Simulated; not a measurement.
# Al6Zr2, PBE: a self-consistent calculation at fixed positions

Program: an electronic-structure code (development build), plane waves with its own PAW datasets. The cell matches entry 2100752 of the Crystallography Open Database, at 1.030 times its volume per atom.

## Input

Lengths are in Å, energies in eV and positions fractional. Keys for the starting density, mixing and convergence are left out.

```yaml
crystal:
  lattice:
    - [0.0, 4.045829, 0.0]
    - [4.045829, 0.0, 0.0]
    - [2.022915, 2.022915, -8.726833]
  atoms:
    - { symbol: Al, position: [0.5, 0.0, 0.0] }
    - { symbol: Al, position: [0.0, 0.5, 0.0] }
    - { symbol: Al, position: [0.75, 0.25, 0.5] }
    - { symbol: Al, position: [0.25, 0.75, 0.5] }
    - { symbol: Al, position: [0.3751, 0.3751, 0.2498] }
    - { symbol: Al, position: [0.6249, 0.6249, 0.7502] }
    - { symbol: Zr, position: [0.1191, 0.1191, 0.7618] }
    - { symbol: Zr, position: [0.8809, 0.8809, 0.2382] }
kpoints:
  mp_grid: { grid: [5, 5, 2], shift: [0.0, 0.0, 0.5] }
magnetization:
  spin_polarized: false
scf:
  occupations: { method: fermi_dirac }
  lower_state_search: "off"
hamiltonian:
  pseudopotentials: { kind: paw }
  xc: pbe
basis:
  ecutwfc: 420
```

## Result

- Free energy: -11596.6196 eV per cell, -1449.5774 eV per atom (its zero depends on the PAW datasets)
- Energy extrapolated to zero smearing: -11596.5892 eV per cell
- Valence electrons: 42
- k-points at the start of the run: 15
- Spin: not polarised

Electrons near each atom are the smooth valence density's integral over a sphere (radii in Å: Al 1.40, Zr 1.40). The spheres may overlap, only waves up to 11 Å⁻¹ are summed, and the values aren't ionic charges.

| Atom | Electrons |
|---|---|
| Al 1 | 2.21 |
| Al 2 | 2.21 |
| Al 3 | 2.08 |
| Al 4 | 2.08 |
| Al 5 | 2.17 |
| Al 6 | 2.17 |
| Zr 7 | 10.17 |
| Zr 8 | 10.17 |

Long-wave Fourier components of the smooth valence density, as its integral over the cell times exp(-iG·r), in electrons:

| h k l | d, Å | Re | Im |
|---|---|---|---|
| 0 0 1 | 8.727 | 1.61 | 0.00 |
| 0 0 2 | 4.363 | -13.7 | 0.00 |
| 0 1 0 | 3.941 | 9.75 | 0.00 |
| 0 1 1 | 3.941 | 9.75 | 0.00 |
| 1 0 0 | 3.941 | 9.75 | 0.00 |
| 1 0 1 | 3.941 | 9.75 | 0.00 |
| 0 1 2 | 3.322 | -7.21 | 0.00 |
| 0 1 -1 | 3.322 | -7.21 | 0.00 |
| 1 0 2 | 3.322 | -7.21 | 0.00 |
| 1 0 -1 | 3.322 | -7.21 | 0.00 |
| 0 0 3 | 2.909 | -2.55 | 0.00 |
| 1 1 1 | 2.861 | 10.3 | 0.00 |
| 1 -1 0 | 2.861 | 10.3 | 0.00 |
| 1 1 0 | 2.719 | 0.73 | 0.00 |

This state isn't known to be the ground state.
